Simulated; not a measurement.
# Ir4Yb2, r2SCAN: a self-consistent calculation at fixed positions

Program: an electronic-structure code (development build), plane waves with its own PAW datasets. The cell is a known structure type with other elements put in, at an estimated volume. It was generated, and needn't be a real material.

## Input

Lengths are in Å, energies in eV and positions fractional. Keys for the starting density, mixing and convergence are left out.

```yaml
crystal:
  lattice:
    - [0.0, 3.820542, 3.820542]
    - [3.820542, 0.0, 3.820542]
    - [3.820542, 3.820542, 0.0]
  atoms:
    - { symbol: Ir, position: [0.625, 0.625, 0.625] }
    - { symbol: Ir, position: [0.125, 0.625, 0.625] }
    - { symbol: Ir, position: [0.625, 0.625, 0.125] }
    - { symbol: Ir, position: [0.625, 0.125, 0.625] }
    - { symbol: Yb, position: [0.0, 0.0, 0.0] }
    - { symbol: Yb, position: [0.25, 0.25, 0.25] }
kpoints:
  mp_grid: { grid: [4, 4, 4], shift: [0.0, 0.0, 0.0] }
magnetization:
  spin_polarized: false
scf:
  occupations: { method: cold, width: 0.0272 }
  lower_state_search: standard
hamiltonian:
  pseudopotentials: { kind: paw }
  xc: r2scan
basis:
  ecutwfc: 500
```

## Result

- Free energy: -75410.6701 eV per cell, -12568.4450 eV per atom (its zero depends on the PAW datasets)
- Energy extrapolated to zero smearing: -75410.6697 eV per cell
- Valence electrons: 116
- k-points at the start of the run: 8
- Spin: not polarised

Electrons near each atom are the smooth valence density's integral over a sphere (radii in Å: Ir 1.40, Yb 1.40). The spheres may overlap, only waves up to 11 Å⁻¹ are summed, and the values aren't ionic charges.

| Atom | Electrons |
|---|---|
| Ir 1 | 16.05 |
| Ir 2 | 16.05 |
| Ir 3 | 16.05 |
| Ir 4 | 16.05 |
| Yb 5 | 22.05 |
| Yb 6 | 22.05 |

Long-wave Fourier components of the smooth valence density, as its integral over the cell times exp(-iG·r), in electrons:

| h k l | d, Å | Re | Im |
|---|---|---|---|
| 0 1 0 | 4.412 | 1.06 | -1.06 |
| 1 0 0 | 4.412 | 1.06 | -1.06 |
| 0 0 1 | 4.412 | 1.06 | -1.06 |
| 1 1 1 | 4.412 | 1.06 | 1.06 |
| 1 -1 0 | 2.701 | 30.5 | 0.00 |
| 0 1 -1 | 2.701 | 30.5 | 0.00 |
| 1 0 -1 | 2.701 | 30.5 | 0.00 |
| 1 1 2 | 2.701 | 30.5 | 0.00 |
| 1 2 1 | 2.701 | 30.5 | 0.00 |
| 2 1 1 | 2.701 | 30.5 | 0.00 |
| 0 2 1 | 2.304 | 23.8 | 23.8 |
| 1 1 -1 | 2.304 | 23.8 | -23.8 |
| 1 2 0 | 2.304 | 23.8 | 23.8 |
| 2 0 1 | 2.304 | 23.8 | 23.8 |

This state isn't known to be the ground state.
